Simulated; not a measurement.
# Si2Ru2Er, r2SCAN: a self-consistent calculation at fixed positions

Program: an electronic-structure code (development build), plane waves with its own PAW datasets. The cell matches entry 1528010 of the Crystallography Open Database, at 1.027 times its volume per atom.

## Input

Lengths are in Å, energies in eV and positions fractional. Keys for the starting density, mixing and convergence are left out.

```yaml
crystal:
  lattice:
    - [0.0, 4.062123, 0.0]
    - [4.062123, 0.0, 0.0]
    - [2.031062, 2.031062, -4.950524]
  atoms:
    - { symbol: Si, position: [0.378, 0.378, 0.244] }
    - { symbol: Si, position: [0.622, 0.622, 0.756] }
    - { symbol: Ru, position: [0.75, 0.25, 0.5] }
    - { symbol: Ru, position: [0.25, 0.75, 0.5] }
    - { symbol: Er, position: [0.0, 0.0, 0.0] }
kpoints:
  mp_grid: { grid: [5, 5, 4], shift: [0.5, 0.5, 0.0] }
magnetization:
  spin_polarized: false
scf:
  occupations: { method: fermi_dirac }
hamiltonian:
  pseudopotentials: { kind: paw }
  xc: r2scan
basis:
  ecutwfc: 500
```

## Result

- Free energy: -25160.5587 eV per cell, -5032.1117 eV per atom (its zero depends on the PAW datasets)
- Energy extrapolated to zero smearing: -25160.3342 eV per cell
- Valence electrons: 62
- k-points at the start of the run: 51 (the crystal's symmetry wasn't imposed)
- Spin: not polarised

Electrons near each atom are the smooth valence density's integral over a sphere (radii in Å: Si 1.40, Ru 1.40, Er 1.40). The spheres may overlap, only waves up to 11 Å⁻¹ are summed, and the values aren't ionic charges.

| Atom | Electrons |
|---|---|
| Si 1 | 4.00 |
| Si 2 | 4.00 |
| Ru 3 | 15.47 |
| Ru 4 | 15.47 |
| Er 5 | 19.95 |

Long-wave Fourier components of the smooth valence density, as its integral over the cell times exp(-iG·r), in electrons:

| h k l | d, Å | Re | Im |
|---|---|---|---|
| 0 0 1 | 4.950 | -7.87 | 0.00 |
| 0 1 1 | 3.758 | 13.9 | 0.00 |
| 1 0 1 | 3.758 | 13.9 | 0.00 |
| 0 1 0 | 3.758 | 13.9 | 0.00 |
| 1 0 0 | 3.758 | 13.9 | 0.00 |
| 1 -1 0 | 2.872 | -2.57 | 0.00 |
| 1 1 1 | 2.872 | -2.57 | 0.00 |
| 0 1 2 | 2.562 | 13.8 | 0.00 |
| 1 0 2 | 2.562 | 13.8 | 0.00 |
| 0 1 -1 | 2.562 | 13.8 | 0.00 |
| 1 0 -1 | 2.562 | 13.8 | 0.00 |
| 1 1 2 | 2.484 | 28.4 | 0.00 |
| 1 -1 1 | 2.484 | 28.4 | 0.00 |
| 1 -1 -1 | 2.484 | 28.4 | 0.00 |

This state isn't known to be the ground state.
